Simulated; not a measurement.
# Se4In2Hg, a composed functional: a self-consistent calculation at fixed positions

Program: an electronic-structure code (development build), plane waves with its own PAW datasets. The cell is a crystal's, with a point defect. It was generated, and needn't be a real material. It carries a charge of -2 e.

## Input

Lengths are in Å, energies in eV and positions fractional. Keys for the starting density, mixing and convergence are left out.

```yaml
crystal:
  lattice:
    - [-0.004309, 5.716426, 0.000284]
    - [5.704715, -0.004309, -0.012019]
    - [2.862505, 2.855768, -5.844378]
  atoms:
    - { symbol: Se, position: [0.377628, 0.368929, 0.745679] }
    - { symbol: Se, position: [0.550825, 0.061987, 0.327323] }
    - { symbol: In, position: [0.949984, 0.842963, 0.703238] }
    - { symbol: Se, position: [0.104622, 0.594674, 0.272273] }
    - { symbol: Hg, position: [0.994985, 0.991094, 0.041119] }
    - { symbol: In, position: [0.74136, 0.263651, 0.469313] }
    - { symbol: Se, position: [0.520819, 0.449792, 0.008016] }
kpoints:
  mp_grid: { grid: [4, 4, 3], shift: [0.0, 0.0, 0.5] }
magnetization:
  spin_polarized: false
scf:
  occupations: { method: fermi_dirac, width: 0.0331 }
  lower_state_search: "off"
hamiltonian:
  pseudopotentials: { kind: paw }
  xc: { exchange: { slater: 0.13, rpw86: 0.87 }, correlation: pbe }
total_charge: -2
basis:
  ecutwfc: 420
```

## Result

- Free energy: -46970.4454 eV per cell, -6710.0636 eV per atom (its zero depends on the PAW datasets)
- Energy extrapolated to zero smearing: -46970.4409 eV per cell
- Valence electrons: 112
- k-points at the start of the run: 26
- Spin: not polarised

Electrons near each atom are the smooth valence density's integral over a sphere (radii in Å: Se 1.40, In 1.40, Hg 1.40). The spheres may overlap, only waves up to 11 Å⁻¹ are summed, and the values aren't ionic charges.

| Atom | Electrons |
|---|---|
| Se 1 | 15.24 |
| Se 2 | 15.30 |
| In 3 | 11.53 |
| Se 4 | 15.35 |
| Hg 5 | 18.84 |
| In 6 | 11.99 |
| Se 7 | 15.14 |

Long-wave Fourier components of the smooth valence density, as the integral over the cell of the density times exp(-iG·r), in electrons:

| h k l | d, Å | Re | Im |
|---|---|---|---|
| 0 0 1 | 5.838 | 8.06 | -9.15 |
| 1 0 0 | 5.134 | 0.46 | 2.31 |
| 0 1 1 | 5.134 | 1.02 | -1.27 |
| 1 0 1 | 5.134 | 9.24 | -12.5 |
| 0 1 0 | 5.117 | 0.45 | -12.6 |
| 1 -1 0 | 4.041 | 12.0 | -13.7 |
| 1 1 1 | 4.035 | 20.7 | 3.76 |
| 1 -1 -1 | 3.328 | 31.4 | -39.5 |
| 1 1 2 | 3.324 | 34.2 | -44.2 |
| 1 -1 1 | 3.318 | 41.2 | 34.4 |
| 1 1 0 | 3.315 | 22.5 | 41.2 |
| 0 1 2 | 3.221 | 15.4 | -12.7 |
| 1 0 -1 | 3.217 | 0.20 | -4.09 |
| 1 0 2 | 3.217 | -3.64 | 4.08 |

This state isn't known to be the ground state.
